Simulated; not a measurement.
# Pt12Sc4, r2SCAN: a self-consistent calculation at fixed positions

Program: an electronic-structure code (development build), plane waves with its own PAW datasets. The cell is a known structure type with other elements put in, at an estimated volume. It was generated, and needn't be a real material.

## Input

Lengths are in Å, energies in eV and positions fractional. Keys for the starting density, mixing and convergence are left out.

```yaml
crystal:
  lattice:
    - [5.623354, 0.0, 0.0]
    - [-2.811677, 4.869968, 0.0]
    - [0.0, 0.0, 9.187339]
  atoms:
    - { symbol: Pt, position: [0.5, 0.0, 0.0] }
    - { symbol: Pt, position: [0.5, 0.5, 0.5] }
    - { symbol: Pt, position: [0.0, 0.5, 0.0] }
    - { symbol: Pt, position: [0.5, 0.0, 0.5] }
    - { symbol: Pt, position: [0.5, 0.5, 0.0] }
    - { symbol: Pt, position: [0.0, 0.5, 0.5] }
    - { symbol: Sc, position: [0.3333, 0.6667, 0.25] }
    - { symbol: Sc, position: [0.6666, 0.3333, 0.75] }
    - { symbol: Sc, position: [0.0, 0.0, 0.0] }
    - { symbol: Sc, position: [0.0, 0.0, 0.5] }
    - { symbol: Pt, position: [0.833, 0.666, 0.25] }
    - { symbol: Pt, position: [0.167, 0.833, 0.75] }
    - { symbol: Pt, position: [0.334, 0.167, 0.25] }
    - { symbol: Pt, position: [0.167, 0.334, 0.75] }
    - { symbol: Pt, position: [0.833, 0.167, 0.25] }
    - { symbol: Pt, position: [0.666, 0.833, 0.75] }
kpoints:
  mp_grid: { grid: [4, 4, 2], shift: [0.0, 0.0, 0.5] }
magnetization:
  spin_polarized: false
scf:
  occupations: { method: fermi_dirac }
  lower_state_search: "off"
hamiltonian:
  pseudopotentials: { kind: paw }
  xc: r2scan
basis:
  ecutwfc: 500
```

## Result

- Free energy: -159021.4068 eV per cell, -9938.8379 eV per atom (its zero depends on the PAW datasets)
- Energy extrapolated to zero smearing: -159021.2418 eV per cell
- Valence electrons: 260
- k-points at the start of the run: 7
- Spin: not polarised

Electrons near each atom are the smooth valence density's integral over a sphere (radii in Å: Pt 1.40, Sc 1.40). The spheres may overlap, only waves up to 11 Å⁻¹ are summed, and the values aren't ionic charges.

| Atom | Electrons |
|---|---|
| Pt 1 | 17.12 |
| Pt 2 | 17.12 |
| Pt 3 | 17.12 |
| Pt 4 | 17.12 |
| Pt 5 | 17.12 |
| Pt 6 | 17.12 |
| Sc 7 | 9.76 |
| Sc 8 | 9.76 |
| Sc 9 | 9.78 |
| Sc 10 | 9.78 |
| Pt 11 | 17.12 |
| Pt 12 | 17.12 |
| Pt 13 | 17.12 |
| Pt 14 | 17.12 |
| Pt 15 | 17.12 |
| Pt 16 | 17.12 |

Long-wave Fourier components of the smooth valence density, as the integral over the cell of the density times exp(-iG·r), in electrons:

| h k l | d, Å | Re | Im |
|---|---|---|---|
| 0 1 0 | 4.870 | -6.24 | 0.00 |
| 1 0 0 | 4.870 | -6.25 | 0.00 |
| 1 -1 0 | 4.870 | -6.25 | 0.00 |
| 0 0 2 | 4.594 | 0.03 | 0.00 |
| 0 1 1 | 4.303 | -10.2 | 0.00 |
| 0 1 -1 | 4.303 | 10.2 | 0.00 |
| 1 0 1 | 4.303 | 10.2 | 0.00 |
| 1 0 -1 | 4.303 | -10.2 | 0.00 |
| 1 -1 1 | 4.303 | -10.2 | 0.00 |
| 1 -1 -1 | 4.303 | 10.2 | 0.00 |
| 0 1 2 | 3.342 | -15.0 | 0.00 |
| 0 1 -2 | 3.342 | -15.0 | 0.00 |
| 1 0 2 | 3.342 | -15.0 | 0.00 |
| 1 0 -2 | 3.342 | -15.0 | 0.00 |

This state isn't known to be the ground state.
